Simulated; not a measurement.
# Br8B2, PBE: a self-consistent calculation at fixed positions

Program: an electronic-structure code (development build), plane waves with its own PAW datasets. The cell is a known structure type with other elements put in, then strained and with its atoms displaced. It was generated, and needn't be a real material.

## Input

Lengths are in Å, energies in eV and positions fractional. Keys for the starting density, mixing and convergence are left out.

```yaml
crystal:
  lattice:
    - [-4.39922, 4.198057, 3.778243]
    - [4.286314, -4.372693, 3.846698]
    - [4.218542, 4.192014, -3.971907]
  atoms:
    - { symbol: Br, position: [0.3662, 0.805806, 0.540192] }
    - { symbol: Br, position: [0.793802, 0.725588, 0.48864] }
    - { symbol: Br, position: [0.667062, 0.758676, 0.894566] }
    - { symbol: Br, position: [0.79306, 0.364659, 0.062821] }
    - { symbol: Br, position: [0.658926, 0.204061, 0.44923] }
    - { symbol: Br, position: [0.188478, 0.571683, 0.967247] }
    - { symbol: Br, position: [0.216991, 0.143712, 0.001836] }
    - { symbol: Br, position: [0.209943, 0.31541, 0.582844] }
    - { symbol: B, position: [0.138193, 0.877516, 0.218552] }
    - { symbol: B, position: [0.891332, 0.100533, 0.782257] }
kpoints:
  mp_grid: { grid: [3, 3, 3], shift: [0.0, 0.0, 0.0] }
magnetization:
  spin_polarized: false
scf:
  occupations: { method: fermi_dirac }
  lower_state_search: "off"
hamiltonian:
  pseudopotentials: { kind: paw }
  xc: pbe
basis:
  ecutwfc: 420
```

## Result

- Free energy: -22568.5051 eV per cell, -2256.8505 eV per atom (its zero depends on the PAW datasets)
- Energy extrapolated to zero smearing: -22568.3006 eV per cell
- Valence electrons: 62
- k-points at the start of the run: 14
- Spin: not polarised

Electrons near each atom are the smooth valence density's integral over a sphere (radii in Å: Br 1.40, B 1.15). The spheres may overlap, only waves up to 11 Å⁻¹ are summed, and the values aren't ionic charges.

| Atom | Electrons |
|---|---|
| Br 1 | 5.84 |
| Br 2 | 5.87 |
| Br 3 | 5.84 |
| Br 4 | 5.84 |
| Br 5 | 5.83 |
| Br 6 | 5.86 |
| Br 7 | 5.97 |
| Br 8 | 5.83 |
| B 9 | 1.86 |
| B 10 | 2.01 |

Long-wave Fourier components of the smooth valence density, as its integral over the cell times exp(-iG·r), in electrons:

| h k l | d, Å | Re | Im |
|---|---|---|---|
| 1 -1 0 | 6.100 | -0.16 | 3.37 |
| 0 0 1 | 5.839 | 0.25 | 4.27 |
| 0 1 -1 | 5.772 | -1.72 | -2.18 |
| 1 0 -1 | 5.761 | 4.14 | -1.87 |
| 0 1 0 | 5.586 | -1.02 | -0.04 |
| 1 0 0 | 5.508 | 1.27 | -0.12 |
| 1 -1 -1 | 4.248 | 9.27 | -5.24 |
| 1 -1 1 | 4.189 | -7.11 | 5.42 |
| 1 1 -1 | 3.808 | 0.33 | 0.75 |
| 1 -2 1 | 3.458 | 11.4 | -1.48 |
| 2 -1 -1 | 3.450 | -7.05 | -2.05 |
| 1 -2 0 | 3.432 | 5.27 | -4.60 |
| 1 0 -2 | 3.410 | 4.52 | 1.05 |
| 0 1 -2 | 3.397 | 1.24 | -2.18 |

This state isn't known to be the ground state.
